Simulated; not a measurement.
# SbSe4Na3, PBE: a self-consistent calculation at fixed positions

Program: an electronic-structure code (development build), plane waves with its own PAW datasets. The cell is strained, with displaced atoms. It was generated, and needn't be a real material.

## Input

Lengths are in Å, energies in eV and positions fractional. Keys for the starting density, mixing and convergence are left out.

```yaml
crystal:
  lattice:
    - [-3.732028, 3.651712, 3.709663]
    - [3.740375, -3.701627, 3.767926]
    - [3.688699, 3.658298, -3.759578]
  atoms:
    - { symbol: Sb, position: [0.995837, 0.976014, 0.995385] }
    - { symbol: Se, position: [0.368431, 0.379932, 0.362657] }
    - { symbol: Se, position: [0.623024, 0.000704, 0.009649] }
    - { symbol: Se, position: [0.997545, 0.995933, 0.612669] }
    - { symbol: Se, position: [0.999507, 0.615977, 0.994069] }
    - { symbol: Na, position: [0.996031, 0.499692, 0.500102] }
    - { symbol: Na, position: [0.506011, 0.990781, 0.499448] }
    - { symbol: Na, position: [0.500229, 0.496137, 0.99215] }
kpoints:
  mp_grid: { grid: [4, 4, 4], shift: [0.0, 0.0, 0.5] }
magnetization:
  spin_polarized: false
scf:
  occupations: { method: fermi_dirac }
  lower_state_search: "off"
hamiltonian:
  pseudopotentials: { kind: paw }
  xc: pbe
basis:
  ecutwfc: 420
```

## Result

- Free energy: -32825.5055 eV per cell, -4103.1882 eV per atom (its zero depends on the PAW datasets)
- Energy extrapolated to zero smearing: -32825.5054 eV per cell
- Valence electrons: 106
- k-points at the start of the run: 32
- Spin: not polarised

Electrons near each atom are the smooth valence density's integral over a sphere (radii in Å: Sb 1.40, Se 1.40, Na 1.40). The spheres may overlap, only waves up to 11 Å⁻¹ are summed, and the values aren't ionic charges.

| Atom | Electrons |
|---|---|
| Sb 1 | 13.34 |
| Se 2 | 15.06 |
| Se 3 | 15.04 |
| Se 4 | 15.03 |
| Se 5 | 15.14 |
| Na 6 | 8.22 |
| Na 7 | 8.20 |
| Na 8 | 8.22 |

Long-wave Fourier components of the smooth valence density, as the integral over the cell of the density times exp(-iG·r), in electrons:

| h k l | d, Å | Re | Im |
|---|---|---|---|
| 0 1 0 | 5.276 | 11.5 | 2.08 |
| 1 0 -1 | 5.264 | 11.1 | -1.27 |
| 0 1 -1 | 5.262 | 11.6 | 0.84 |
| 1 -1 0 | 5.241 | 11.7 | 0.13 |
| 1 0 0 | 5.192 | 12.6 | 0.56 |
| 0 0 1 | 5.180 | 12.3 | -1.14 |
| 1 1 -1 | 3.739 | -4.91 | 1.72 |
| 1 -1 -1 | 3.714 | -5.38 | -1.64 |
| 1 -1 1 | 3.655 | -2.03 | -2.56 |
| 0 2 -1 | 3.060 | -3.10 | -23.3 |
| 1 -2 0 | 3.049 | -2.39 | 24.4 |
| 1 1 -2 | 3.043 | -2.14 | 24.4 |
| 2 -1 -1 | 3.031 | -2.59 | -24.3 |
| 1 -2 1 | 3.030 | -2.14 | 25.3 |

This state isn't known to be the ground state.
